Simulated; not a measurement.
# SbSnAs4Zn2, PBE0: a self-consistent calculation at fixed positions

Program: an electronic-structure code (development build), plane waves with its own PAW datasets. The cell is a crystal's, with a point defect. It was generated, and needn't be a real material.

## Input

Lengths are in Å, energies in eV and positions fractional. Keys for the starting density, mixing and convergence are left out.

```yaml
crystal:
  lattice:
    - [-0.059925, 5.867122, -0.064001]
    - [5.623221, -0.059925, -0.011891]
    - [2.793539, 2.9676, -5.640805]
  atoms:
    - { symbol: Sb, position: [0.509108, 0.508154, 0.991271] }
    - { symbol: Sn, position: [0.212301, 0.753432, 0.542519] }
    - { symbol: As, position: [0.386146, 0.367656, 0.738966] }
    - { symbol: As, position: [0.627821, 0.122312, 0.265611] }
    - { symbol: As, position: [0.847024, 0.894764, 0.733643] }
    - { symbol: As, position: [0.11364, 0.649411, 0.212798] }
    - { symbol: Zn, position: [0.001544, 0.009265, 0.992274] }
    - { symbol: Zn, position: [0.742664, 0.218495, 0.521609] }
kpoints:
  mp_grid: { grid: [2, 2, 2], shift: [0, 0, 0] }
magnetization:
  spin_polarized: false
scf:
  occupations: { method: fermi_dirac }
hamiltonian:
  pseudopotentials: { kind: paw }
  xc: pbe0
basis:
  ecutwfc: 420
```

## Result

The hybrid ran on the mesh above. Its free energy and density were then corrected to a 4×4×3 mesh, by adding the change that a PBE run showed between the two meshes.

- Free energy: -38580.8631 eV per cell, -4822.6079 eV per atom (its zero depends on the PAW datasets)
- Valence electrons: 113
- k-points at the start of the run: 8
- Spin: not polarised

Electrons near each atom are the smooth valence density's integral over a sphere (radii in Å: Sb 1.40, Sn 1.40, As 1.40, Zn 1.40). The spheres may overlap, only waves up to 11 Å⁻¹ are summed, and the values aren't ionic charges.

| Atom | Electrons |
|---|---|
| Sb 1 | 13.34 |
| Sn 2 | 12.44 |
| As 3 | 14.28 |
| As 4 | 14.24 |
| As 5 | 14.68 |
| As 6 | 14.18 |
| Zn 7 | 11.44 |
| Zn 8 | 11.70 |

Long-wave Fourier components of the smooth valence density, as its integral over the cell times exp(-iG·r), in electrons:

| h k l | d, Å | Re | Im |
|---|---|---|---|
| 0 0 1 | 5.602 | 0.83 | 5.96 |
| 1 0 1 | 5.245 | -0.28 | -5.04 |
| 1 0 0 | 5.149 | -1.03 | 3.01 |
| 0 1 1 | 5.034 | -5.65 | 2.29 |
| 0 1 0 | 5.016 | 3.78 | 0.81 |
| 1 -1 0 | 4.102 | 0.85 | -0.78 |
| 1 1 1 | 4.017 | 0.81 | -3.01 |
| 1 -1 1 | 3.329 | 28.8 | 39.7 |
| 1 1 2 | 3.293 | 41.4 | -44.0 |
| 1 -1 -1 | 3.290 | 35.5 | -38.8 |
| 1 1 0 | 3.236 | 35.6 | 44.6 |
| 1 0 2 | 3.183 | -2.78 | -7.35 |
| 1 0 -1 | 3.119 | 0.42 | -1.04 |
| 0 1 2 | 3.117 | 5.83 | 2.72 |

This state isn't known to be the ground state.
